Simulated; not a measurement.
# TmMg, a composed functional: a self-consistent calculation at fixed positions

Program: an electronic-structure code (development build), plane waves with its own PAW datasets. The cell matches entry 1522292 of the Crystallography Open Database, at 0.964 times its volume per atom.

## Input

Lengths are in Å, energies in eV and positions fractional. Keys for the starting density, mixing and convergence are left out.

```yaml
crystal:
  lattice:
    - [3.66141155, 0.0, 0.0]
    - [0.0, 3.66141155, 0.0]
    - [0.0, 0.0, 3.66141155]
  atoms:
    - { symbol: Tm, position: [0.5, 0.5, 0.5], spin: 2.0 }
    - { symbol: Mg, position: [0.0, 0.0, 0.0] }
kpoints:
  mp_grid: { grid: [5, 5, 5], shift: [0, 0, 0] }
magnetization:
  spin_polarized: true
scf:
  occupations: { method: fermi_dirac }
hamiltonian:
  pseudopotentials: { kind: paw }
  xc:
    exchange: pbe
    correlation: pbe
    exx: { coeff: 0.475, omega: 0.334 }
basis:
  ecutwfc: 420
```

## Result

- Free energy: -14835.4157 eV per cell, -7417.7079 eV per atom (its zero depends on the PAW datasets)
- Energy extrapolated to zero smearing: -14835.3953 eV per cell
- Valence electrons: 33
- k-points at the start of the run: 10
- Spin: collinear
- Total spin moment of the cell: about 2.2 μB

Electrons near each atom are the smooth valence density's integral over a sphere (radii in Å: Tm 1.40, Mg 1.40). The spheres may overlap, only waves up to 11 Å⁻¹ are summed, and the values aren't ionic charges. The spin moments are the program's own, from other spheres that don't overlap.

| Atom | Electrons | Spin moment, μB |
|---|---|---|
| Tm 1 | 20.64 | 2.07 |
| Mg 2 | 9.04 | 0.00 |

Long-wave Fourier components of the smooth valence density, as its integral over the cell times exp(-iG·r), in electrons:

| h k l | d, Å | Re | Im |
|---|---|---|---|
| 0 0 1 | 3.661 | -9.43 | 0.00 |
| 0 1 0 | 3.661 | -9.43 | 0.00 |
| 1 0 0 | 3.661 | -9.43 | 0.00 |
| 0 1 1 | 2.589 | 20.7 | 0.00 |
| 0 1 -1 | 2.589 | 20.7 | 0.00 |
| 1 0 1 | 2.589 | 20.7 | 0.00 |
| 1 0 -1 | 2.589 | 20.7 | 0.00 |
| 1 1 0 | 2.589 | 20.7 | 0.00 |
| 1 -1 0 | 2.589 | 20.7 | 0.00 |
| 1 1 1 | 2.114 | -6.22 | 0.00 |
| 1 1 -1 | 2.114 | -6.24 | 0.00 |
| 1 -1 1 | 2.114 | -6.24 | 0.00 |
| 1 -1 -1 | 2.114 | -6.22 | 0.00 |
| 0 0 2 | 1.831 | 16.0 | 0.00 |

This state isn't known to be the ground state. An open f shell has many self-consistent states, and a run often ends in a higher one.
